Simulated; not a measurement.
# Pt4Eu2, PBE0: a self-consistent calculation at fixed positions

Program: an electronic-structure code (development build), plane waves with its own PAW datasets. The cell matches entry 1524316 of the Crystallography Open Database, at 0.990 times its volume per atom.

## Input

Lengths are in Å, energies in eV and positions fractional. Keys for the starting density, mixing and convergence are left out.

```yaml
crystal:
  lattice:
    - [0.0, 3.852705, 3.852705]
    - [3.852705, 0.0, 3.852705]
    - [3.852705, 3.852705, 0.0]
  atoms:
    - { symbol: Pt, position: [0.625, 0.625, 0.625] }
    - { symbol: Pt, position: [0.125, 0.625, 0.625] }
    - { symbol: Pt, position: [0.625, 0.625, 0.125] }
    - { symbol: Pt, position: [0.625, 0.125, 0.625] }
    - { symbol: Eu, position: [0.0, 0.0, 0.0] }
    - { symbol: Eu, position: [0.25, 0.25, 0.25] }
kpoints:
  mp_grid: { grid: [2, 2, 2], shift: [0, 0, 0] }
magnetization:
  spin_polarized: false
scf:
  occupations: { method: fermi_dirac }
hamiltonian:
  pseudopotentials: { kind: paw }
  xc: pbe0
basis:
  ecutwfc: 420
```

## Result

The hybrid ran on the mesh above. Its free energy and density were then corrected to a 4×4×4 mesh, by adding the change that a PBE run showed between the two meshes.

- Free energy: -67613.9924 eV per cell, -11268.9987 eV per atom (its zero depends on the PAW datasets)
- Valence electrons: 106
- Spin: not polarised

Electrons near each atom are the smooth valence density's integral over a sphere (radii in Å: Pt 1.40, Eu 1.40). The spheres may overlap, only waves up to 11 Å⁻¹ are summed, and the values aren't ionic charges.

| Atom | Electrons |
|---|---|
| Pt 1 | 17.09 |
| Pt 2 | 17.11 |
| Pt 3 | 17.09 |
| Pt 4 | 17.11 |
| Eu 5 | 14.63 |
| Eu 6 | 14.63 |

Long-wave Fourier components of the smooth valence density, as its integral over the cell times exp(-iG·r), in electrons:

| h k l | d, Å | Re | Im |
|---|---|---|---|
| 0 0 1 | 4.449 | -7.55 | 7.55 |
| 0 1 0 | 4.449 | -7.52 | 7.52 |
| 1 0 0 | 4.449 | -7.52 | 7.52 |
| 1 1 1 | 4.449 | -7.53 | -7.53 |
| 0 1 1 | 3.853 | 0.00 | -0.05 |
| 1 0 1 | 3.853 | 0.00 | -0.05 |
| 1 2 1 | 2.724 | 17.1 | 0.00 |
| 2 1 1 | 2.724 | 17.1 | 0.00 |
| 0 1 -1 | 2.724 | 17.1 | 0.00 |
| 1 0 -1 | 2.724 | 17.1 | 0.00 |
| 1 1 2 | 2.724 | 17.2 | 0.00 |
| 1 -1 0 | 2.724 | 17.1 | 0.00 |
| 0 2 1 | 2.323 | 18.6 | 18.6 |
| 1 2 2 | 2.323 | 18.6 | -18.6 |

This state isn't known to be the ground state.
